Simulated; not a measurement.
# Co2Sb2S2, BLYP: a self-consistent calculation at fixed positions

Program: an electronic-structure code (development build), plane waves with its own PAW datasets. The cell is strained, with displaced atoms. It was generated, and needn't be a real material.

## Input

Lengths are in Å, energies in eV and positions fractional. Keys for the starting density, mixing and convergence are left out.

```yaml
crystal:
  lattice:
    - [4.732062, -0.041431, -0.074518]
    - [-0.049754, 5.839014, 0.01477]
    - [-0.055174, 0.009106, 3.629087]
  atoms:
    - { symbol: Co, position: [0.304822, 0.955899, 0.968412] }
    - { symbol: Co, position: [0.702885, 0.511092, 0.499284] }
    - { symbol: Sb, position: [0.015716, 0.362436, 0.998129] }
    - { symbol: Sb, position: [0.97091, 0.838522, 0.540762] }
    - { symbol: S, position: [0.459506, 0.625704, 0.030531] }
    - { symbol: S, position: [0.57112, 0.137717, 0.489577] }
kpoints:
  mp_grid: { grid: [4, 3, 5], shift: [0.5, 0.5, 0.5] }
magnetization:
  spin_polarized: true
  magnetic_field: -115.1
scf:
  occupations: { method: gaussian, width: 0.0215 }
hamiltonian:
  pseudopotentials: { kind: paw }
  xc: blyp
basis:
  ecutwfc: 420
```

## Result

- Free energy: -25084.2629 eV per cell, -4180.7105 eV per atom (its zero depends on the PAW datasets)
- Energy extrapolated to zero smearing: -25084.2628 eV per cell
- Valence electrons: 76
- k-points at the start of the run: 30
- Spin: collinear, with every site's spin moment under 0.01 μB

Electrons near each atom are the smooth valence density's integral over a sphere (radii in Å: Co 1.39, Sb 1.40, S 1.32). The spheres may overlap, only waves up to 11 Å⁻¹ are summed, and the values aren't ionic charges.

| Atom | Electrons |
|---|---|
| Co 1 | 17.20 |
| Co 2 | 17.51 |
| Sb 3 | 13.22 |
| Sb 4 | 13.38 |
| S 5 | 5.73 |
| S 6 | 5.46 |

Long-wave Fourier components of the smooth valence density, as its integral over the cell times exp(-iG·r), in electrons:

| h k l | d, Å | Re | Im |
|---|---|---|---|
| 0 1 0 | 5.838 | -2.34 | 6.24 |
| 1 0 0 | 4.730 | 5.82 | 1.97 |
| 1 -1 0 | 3.706 | -3.50 | -21.9 |
| 1 1 0 | 3.645 | 0.59 | -23.3 |
| 0 0 1 | 3.628 | -0.03 | 4.49 |
| 0 1 1 | 3.088 | 8.41 | -3.91 |
| 0 1 -1 | 3.075 | 13.1 | -11.7 |
| 1 0 -1 | 2.922 | -2.20 | -29.7 |
| 0 2 0 | 2.919 | 17.4 | 16.2 |
| 1 0 1 | 2.837 | 1.72 | -25.1 |
| 1 -1 -1 | 2.628 | -21.2 | 16.5 |
| 1 1 -1 | 2.599 | -9.88 | -15.5 |
| 1 -1 1 | 2.558 | -13.9 | 15.6 |
| 1 1 1 | 2.545 | -8.89 | -14.7 |

This state isn't known to be the ground state.
